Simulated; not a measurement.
# O6Ti2B2, PBE: a self-consistent calculation at fixed positions

Program: an electronic-structure code (development build), plane waves with its own PAW datasets. The cell is strained, with displaced atoms. It was generated, and needn't be a real material.

## Input

Lengths are in Å, energies in eV and positions fractional. Keys for the starting density, mixing and convergence are left out.

```yaml
crystal:
  lattice:
    - [2.371003, 4.107755, -0.000105]
    - [-2.371622, 4.108113, -0.000301]
    - [0.000416, -2.738869, 5.059216]
  atoms:
    - { symbol: O, position: [0.958794, 0.242113, 0.754224] }
    - { symbol: O, position: [0.544161, 0.944982, 0.739373] }
    - { symbol: O, position: [0.249621, 0.554258, 0.754115] }
    - { symbol: O, position: [0.063161, 0.742826, 0.256387] }
    - { symbol: O, position: [0.466592, 0.039268, 0.248278] }
    - { symbol: O, position: [0.749167, 0.457866, 0.259394] }
    - { symbol: Ti, position: [0.001125, 0.993163, 0.993023], spin: 1.0 }
    - { symbol: Ti, position: [0.493879, 0.511038, 0.498178], spin: 1.0 }
    - { symbol: B, position: [0.2484, 0.257645, 0.760118] }
    - { symbol: B, position: [0.754366, 0.745839, 0.251856] }
kpoints:
  mp_grid: { grid: [5, 5, 4], shift: [0.0, 0.0, 0.5] }
magnetization:
  spin_polarized: true
scf:
  occupations: { method: fermi_dirac }
hamiltonian:
  pseudopotentials: { kind: paw }
  xc: pbe
basis:
  ecutwfc: 420
```

## Result

- Free energy: -8726.5713 eV per cell, -872.6571 eV per atom (its zero depends on the PAW datasets)
- Energy extrapolated to zero smearing: -8726.4718 eV per cell
- Valence electrons: 66
- k-points at the start of the run: 50
- Spin: collinear
- Total spin moment of the cell: about 2.0 μB

Electrons near each atom are the smooth valence density's integral over a sphere (radii in Å: O 0.95, Ti 1.40, B 1.15). The spheres may overlap, only waves up to 11 Å⁻¹ are summed, and the values aren't ionic charges. The spin moments are the program's own, from other spheres that don't overlap.

| Atom | Electrons | Spin moment, μB |
|---|---|---|
| O 1 | 5.87 | -0.01 |
| O 2 | 5.85 | -0.02 |
| O 3 | 5.86 | -0.01 |
| O 4 | 5.85 | -0.02 |
| O 5 | 5.88 | -0.01 |
| O 6 | 5.87 | -0.01 |
| Ti 7 | 11.10 | 0.77 |
| Ti 8 | 11.23 | 0.67 |
| B 9 | 4.76 | 0.01 |
| B 10 | 4.95 | 0.01 |

Long-wave Fourier components of the smooth valence density, as its integral over the cell times exp(-iG·r), in electrons:

| h k l | d, Å | Re | Im |
|---|---|---|---|
| 0 0 1 | 5.059 | -0.47 | 0.28 |
| 1 1 -1 | 3.965 | -0.25 | 0.26 |
| 0 1 0 | 3.965 | -0.04 | 1.85 |
| 1 0 0 | 3.965 | -0.21 | -0.73 |
| 0 1 -1 | 3.613 | 9.21 | -1.51 |
| 1 1 0 | 3.612 | 9.63 | -0.26 |
| 1 0 -1 | 3.612 | 9.24 | -1.07 |
| 1 1 -2 | 2.787 | 18.7 | -1.41 |
| 1 0 1 | 2.787 | 19.6 | 0.48 |
| 0 1 1 | 2.787 | 19.1 | 0.18 |
| 0 0 2 | 2.530 | -13.0 | 1.44 |
| 0 1 -2 | 2.441 | -0.10 | 0.86 |
| 1 1 1 | 2.441 | 0.45 | 0.82 |
| 1 0 -2 | 2.441 | 0.15 | -1.49 |

This state isn't known to be the ground state.
